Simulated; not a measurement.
# Co12Ge12WMo, r2SCAN: a self-consistent calculation at fixed positions

Program: an electronic-structure code (development build), plane waves with its own PAW datasets. The cell is a crystal's, with a point defect. It was generated, and needn't be a real material.

## Input

Lengths are in Å, energies in eV and positions fractional. Keys for the starting density, mixing and convergence are left out.

```yaml
crystal:
  lattice:
    - [7.617212, 4.373909, 0.044893]
    - [-2.526209, 4.351632, -0.011567]
    - [5.114933, 0.015644, 7.769398]
  atoms:
    - { symbol: Co, position: [0.121889, 0.87603, 0.254448] }
    - { symbol: Co, position: [0.625206, 0.386199, 0.248835] }
    - { symbol: Co, position: [0.113836, 0.377554, 0.252548] }
    - { symbol: Co, position: [0.620803, 0.874085, 0.251811] }
    - { symbol: Co, position: [0.38825, 0.130934, 0.243767] }
    - { symbol: Co, position: [0.871015, 0.611545, 0.265443] }
    - { symbol: Co, position: [0.130032, 0.349939, 0.725995] }
    - { symbol: Co, position: [0.621698, 0.885477, 0.75547] }
    - { symbol: Co, position: [0.35491, 0.139659, 0.764748] }
    - { symbol: Co, position: [0.879307, 0.609859, 0.741693] }
    - { symbol: Co, position: [0.376642, 0.626968, 0.74502] }
    - { symbol: Co, position: [0.862524, 0.138688, 0.754532] }
    - { symbol: Ge, position: [0.327711, 0.654198, 0.337565] }
    - { symbol: Ge, position: [0.846846, 0.177986, 0.328349] }
    - { symbol: Ge, position: [0.161148, 0.805359, 0.662011] }
    - { symbol: Ge, position: [0.669163, 0.34922, 0.657981] }
    - { symbol: Ge, position: [0.408905, 0.266794, 0.497495] }
    - { symbol: Ge, position: [0.908255, 0.741977, 0.495873] }
    - { symbol: Ge, position: [0.084493, 0.241394, 0.49886] }
    - { symbol: Ge, position: [0.576562, 0.748933, 0.519151] }
    - { symbol: W, position: [0.997555, 0.975814, 0.981934] }
    - { symbol: Mo, position: [0.499751, 0.487556, 0.999056] }
    - { symbol: Ge, position: [0.156294, 0.493092, 0.003936] }
    - { symbol: Ge, position: [0.667495, 0.984428, 0.993591] }
    - { symbol: Ge, position: [0.336797, 0.99253, 0.004719] }
    - { symbol: Ge, position: [0.83595, 0.511874, 0.996088] }
kpoints:
  mp_grid: { grid: [3, 4, 3], shift: [0.0, 0.0, 0.5] }
magnetization:
  spin_polarized: false
scf:
  occupations: { method: fermi_dirac }
  lower_state_search: "off"
hamiltonian:
  pseudopotentials: { kind: paw }
  xc: r2scan
basis:
  ecutwfc: 500
```

## Result

- Free energy: -128576.1430 eV per cell, -4945.2363 eV per atom (its zero depends on the PAW datasets)
- Energy extrapolated to zero smearing: -128575.8783 eV per cell
- Valence electrons: 400
- k-points at the start of the run: 19
- Spin: not polarised

Electrons near each atom are the smooth valence density's integral over a sphere (radii in Å: Co 1.39, Ge 1.40, W 1.40, Mo 1.40). The spheres may overlap, only waves up to 11 Å⁻¹ are summed, and the values aren't ionic charges.

| Atom | Electrons |
|---|---|
| Co 1 | 17.12 |
| Co 2 | 17.10 |
| Co 3 | 17.22 |
| Co 4 | 17.00 |
| Co 5 | 17.17 |
| Co 6 | 17.27 |
| Co 7 | 17.28 |
| Co 8 | 17.22 |
| Co 9 | 17.04 |
| Co 10 | 17.22 |
| Co 11 | 17.21 |
| Co 12 | 17.11 |
| Ge 13 | 13.19 |
| Ge 14 | 13.23 |
| Ge 15 | 13.31 |
| Ge 16 | 13.16 |
| Ge 17 | 13.36 |
| Ge 18 | 13.43 |
| Ge 19 | 13.44 |
| Ge 20 | 13.36 |
| W 21 | 12.22 |
| Mo 22 | 12.49 |
| Ge 23 | 13.37 |
| Ge 24 | 13.42 |
| Ge 25 | 13.36 |
| Ge 26 | 13.39 |

Long-wave Fourier components of the smooth valence density, as its integral over the cell times exp(-iG·r), in electrons:

| h k l | d, Å | Re | Im |
|---|---|---|---|
| 0 0 1 | 7.741 | -4.81 | 1.77 |
| 1 0 1 | 7.673 | -4.11 | 1.33 |
| 1 0 0 | 7.606 | 1.86 | 0.45 |
| 0 1 -1 | 4.792 | 8.29 | -1.49 |
| 0 1 0 | 4.779 | -8.47 | -1.85 |
| 1 0 2 | 4.469 | -4.27 | 2.12 |
| 1 0 -1 | 4.430 | -4.98 | 2.06 |
| 2 0 1 | 4.392 | -33.0 | -7.60 |
| 1 -1 1 | 4.375 | -40.8 | -0.57 |
| 1 1 0 | 4.357 | -40.5 | -3.67 |
| 0 0 2 | 3.870 | -82.4 | 0.81 |
| 2 0 2 | 3.837 | -12.6 | 1.95 |
| 1 -1 2 | 3.824 | 7.40 | -0.16 |
| 2 0 0 | 3.803 | -1.28 | 1.11 |

This state isn't known to be the ground state.
